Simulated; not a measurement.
# Cd2O2Cl2H2, a composed functional: a self-consistent calculation at fixed positions

Program: an electronic-structure code (development build), plane waves with its own PAW datasets. The cell matches entry 1520991 of the Crystallography Open Database, at 0.997 times its volume per atom.

## Input

Lengths are in Å, energies in eV and positions fractional. Keys for the starting density, mixing and convergence are left out.

```yaml
crystal:
  lattice:
    - [3.66164178, 0.0, 0.0]
    - [-1.83082089, 3.17107491, 0.0]
    - [0.0, 0.0, 10.22168366]
  atoms:
    - { symbol: Cd, position: [0.3333, 0.6667, 0.00791] }
    - { symbol: Cd, position: [0.6666, 0.3333, 0.50791] }
    - { symbol: O, position: [0.0, 0.0, 0.0892] }
    - { symbol: O, position: [0.0, 0.0, 0.5892] }
    - { symbol: Cl, position: [0.3333, 0.6667, 0.3433] }
    - { symbol: Cl, position: [0.6666, 0.3333, 0.8433] }
    - { symbol: H, position: [0.0, 0.0, 0.18] }
    - { symbol: H, position: [0.0, 0.0, 0.68] }
kpoints:
  mp_grid: { grid: [6, 6, 2], shift: [0.0, 0.0, 0.0] }
magnetization:
  spin_polarized: false
scf:
  occupations: { method: fermi_dirac }
  lower_state_search: "off"
hamiltonian:
  pseudopotentials: { kind: paw }
  xc: { exchange: { pbe: 0.21, b88: 0.79 }, correlation: pbesol }
basis:
  ecutwfc: 420
```

## Result

- Free energy: -19902.7369 eV per cell, -2487.8421 eV per atom (its zero depends on the PAW datasets)
- Energy extrapolated to zero smearing: -19902.7369 eV per cell
- Valence electrons: 68
- k-points at the start of the run: 26
- Spin: not polarised

Electrons near each atom are the smooth valence density's integral over a sphere (radii in Å: Cd 1.40, O 0.95, Cl 1.28, H 0.66). The spheres may overlap, only waves up to 11 Å⁻¹ are summed, and the values aren't ionic charges.

| Atom | Electrons |
|---|---|
| Cd 1 | 18.65 |
| Cd 2 | 18.65 |
| O 3 | 5.86 |
| O 4 | 5.86 |
| Cl 5 | 6.24 |
| Cl 6 | 6.24 |
| H 7 | 1.16 |
| H 8 | 1.16 |

Long-wave Fourier components of the smooth valence density, as its integral over the cell times exp(-iG·r), in electrons:

| h k l | d, Å | Re | Im |
|---|---|---|---|
| 0 0 2 | 5.111 | 33.4 | -4.16 |
| 0 1 0 | 3.171 | -7.32 | 0.00 |
| 1 0 0 | 3.171 | -7.33 | -0.01 |
| 1 -1 0 | 3.171 | -7.33 | -0.01 |
| 0 1 1 | 3.029 | 6.31 | 20.0 |
| 0 1 -1 | 3.029 | -6.31 | 20.0 |
| 1 0 1 | 3.029 | -6.30 | -20.0 |
| 1 0 -1 | 3.029 | 6.31 | -20.0 |
| 1 -1 1 | 3.029 | 6.30 | 20.0 |
| 1 -1 -1 | 3.029 | -6.31 | 20.0 |
| 0 1 2 | 2.695 | -8.20 | -9.80 |
| 0 1 -2 | 2.695 | -8.20 | 9.80 |
| 1 0 2 | 2.695 | -8.20 | -9.81 |
| 1 0 -2 | 2.695 | -8.20 | 9.80 |

This state isn't known to be the ground state.
